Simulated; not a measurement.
# Ta5As4P, PBE: a self-consistent calculation at fixed positions

Program: an electronic-structure code (development build), plane waves with its own PAW datasets. The cell is a crystal's, with a point defect. It was generated, and needn't be a real material.

## Input

Lengths are in Å, energies in eV and positions fractional. Keys for the starting density, mixing and convergence are left out.

```yaml
crystal:
  lattice:
    - [-0.004253, -0.014329, 3.444715]
    - [4.898391, -4.913333, 1.73675]
    - [4.880987, 4.891677, -1.748899]
  atoms:
    - { symbol: Ta, position: [0.908504, 0.00515, 0.986538] }
    - { symbol: As, position: [0.254513, 0.783508, 0.327777] }
    - { symbol: As, position: [0.08337, 0.687686, 0.77579] }
    - { symbol: As, position: [0.8076, 0.229377, 0.68548] }
    - { symbol: As, position: [0.903145, 0.304824, 0.250901] }
    - { symbol: Ta, position: [0.394885, 0.933361, 0.667994] }
    - { symbol: Ta, position: [0.222066, 0.338763, 0.950476] }
    - { symbol: Ta, position: [0.672173, 0.047012, 0.306436] }
    - { symbol: Ta, position: [0.724515, 0.675219, 0.075132] }
    - { symbol: P, position: [0.642701, 0.462588, 0.441674] }
kpoints:
  mp_grid: { grid: [6, 3, 3], shift: [0.5, 0.5, 0.0] }
magnetization:
  spin_polarized: false
scf:
  occupations: { method: gaussian, width: 0.0524 }
hamiltonian:
  pseudopotentials: { kind: paw }
  xc: pbe
total_charge: 2
basis:
  ecutwfc: 420
```

## Result

- Free energy: -69873.2640 eV per cell, -6987.3264 eV per atom (its zero depends on the PAW datasets)
- Energy extrapolated to zero smearing: -69873.2594 eV per cell
- Valence electrons: 128
- k-points at the start of the run: 27
- Spin: not polarised

Electrons near each atom are the smooth valence density's integral over a sphere (radii in Å: Ta 1.40, As 1.40, P 1.39). The spheres may overlap, only waves up to 11 Å⁻¹ are summed, and the values aren't ionic charges.

| Atom | Electrons |
|---|---|
| Ta 1 | 11.51 |
| As 2 | 14.68 |
| As 3 | 14.36 |
| As 4 | 14.55 |
| As 5 | 14.98 |
| Ta 6 | 11.34 |
| Ta 7 | 11.32 |
| Ta 8 | 11.58 |
| Ta 9 | 11.25 |
| P 10 | 4.89 |

Long-wave Fourier components of the smooth valence density, as its integral over the cell times exp(-iG·r), in electrons:

| h k l | d, Å | Re | Im |
|---|---|---|---|
| 0 1 0 | 6.934 | 12.1 | 0.08 |
| 0 0 1 | 6.904 | 8.97 | -2.60 |
| 0 1 -1 | 4.895 | -5.40 | 0.35 |
| 0 1 1 | 4.890 | -7.17 | 0.42 |
| 0 2 0 | 3.467 | -23.4 | 3.58 |
| 0 0 2 | 3.452 | -24.7 | 4.25 |
| 1 1 -1 | 3.258 | -1.70 | 10.4 |
| 1 0 -1 | 3.252 | 3.12 | -1.97 |
| 1 1 0 | 3.246 | 15.2 | -2.95 |
| 1 0 0 | 3.241 | 17.2 | 7.54 |
| 0 2 -1 | 3.100 | -6.03 | -3.06 |
| 0 2 1 | 3.097 | 9.70 | -4.19 |
| 0 1 -2 | 3.091 | 3.86 | 1.71 |
| 0 1 2 | 3.089 | -8.81 | -0.71 |

This state isn't known to be the ground state.
